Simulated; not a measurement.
# Ag3SI, r2SCAN: a self-consistent calculation at fixed positions

Program: an electronic-structure code (development build), plane waves with its own PAW datasets. The cell is strained, with displaced atoms. It was generated, and needn't be a real material.

## Input

Lengths are in Å, energies in eV and positions fractional. Keys for the starting density, mixing and convergence are left out.

```yaml
crystal:
  lattice:
    - [4.842227, -0.063658, -0.021386]
    - [-0.063658, 4.647199, 0.097161]
    - [-0.021386, 0.097161, 4.765249]
  atoms:
    - { symbol: Ag, position: [0.499145, 0.904881, 0.03534] }
    - { symbol: Ag, position: [0.021945, 0.546337, 0.901955] }
    - { symbol: Ag, position: [0.900807, 0.060642, 0.541747] }
    - { symbol: S, position: [0.051418, 0.023195, 0.021843] }
    - { symbol: I, position: [0.513116, 0.494823, 0.472762] }
kpoints:
  mp_grid: { grid: [4, 4, 4], shift: [0.0, 0.5, 0.0] }
magnetization:
  spin_polarized: false
scf:
  occupations: { method: fermi_dirac, width: 0.0536 }
  lower_state_search: "off"
hamiltonian:
  pseudopotentials: { kind: paw }
  xc: r2scan
basis:
  ecutwfc: 500
```

## Result

- Free energy: -31245.8683 eV per cell, -6249.1737 eV per atom (its zero depends on the PAW datasets)
- Energy extrapolated to zero smearing: -31245.8683 eV per cell
- Valence electrons: 80
- k-points at the start of the run: 32
- Spin: not polarised

Electrons near each atom are the smooth valence density's integral over a sphere (radii in Å: Ag 1.40, S 1.32, I 1.40). The spheres may overlap, only waves up to 11 Å⁻¹ are summed, and the values aren't ionic charges.

| Atom | Electrons |
|---|---|
| Ag 1 | 18.17 |
| Ag 2 | 18.15 |
| Ag 3 | 18.10 |
| S 4 | 5.69 |
| I 5 | 15.15 |

Long-wave Fourier components of the smooth valence density, as the integral over the cell of the density times exp(-iG·r), in electrons:

| h k l | d, Å | Re | Im |
|---|---|---|---|
| 1 0 0 | 4.841 | 3.44 | 6.76 |
| 0 0 1 | 4.762 | 4.13 | 6.92 |
| 0 1 0 | 4.643 | 3.44 | 6.48 |
| 1 0 -1 | 3.409 | 1.91 | -26.6 |
| 1 -1 0 | 3.396 | -3.34 | 15.3 |
| 0 1 1 | 3.395 | 2.78 | 10.3 |
| 1 0 1 | 3.381 | -0.10 | 3.96 |
| 1 1 0 | 3.307 | 3.39 | -0.74 |
| 0 1 -1 | 3.258 | 1.32 | 20.4 |
| 1 -1 -1 | 2.813 | -32.4 | 0.82 |
| 1 1 1 | 2.747 | -41.8 | -8.75 |
| 1 -1 1 | 2.720 | -32.3 | -8.76 |
| 1 1 -1 | 2.687 | -30.7 | -2.80 |
| 2 0 0 | 2.420 | 33.4 | 4.98 |

This state isn't known to be the ground state.
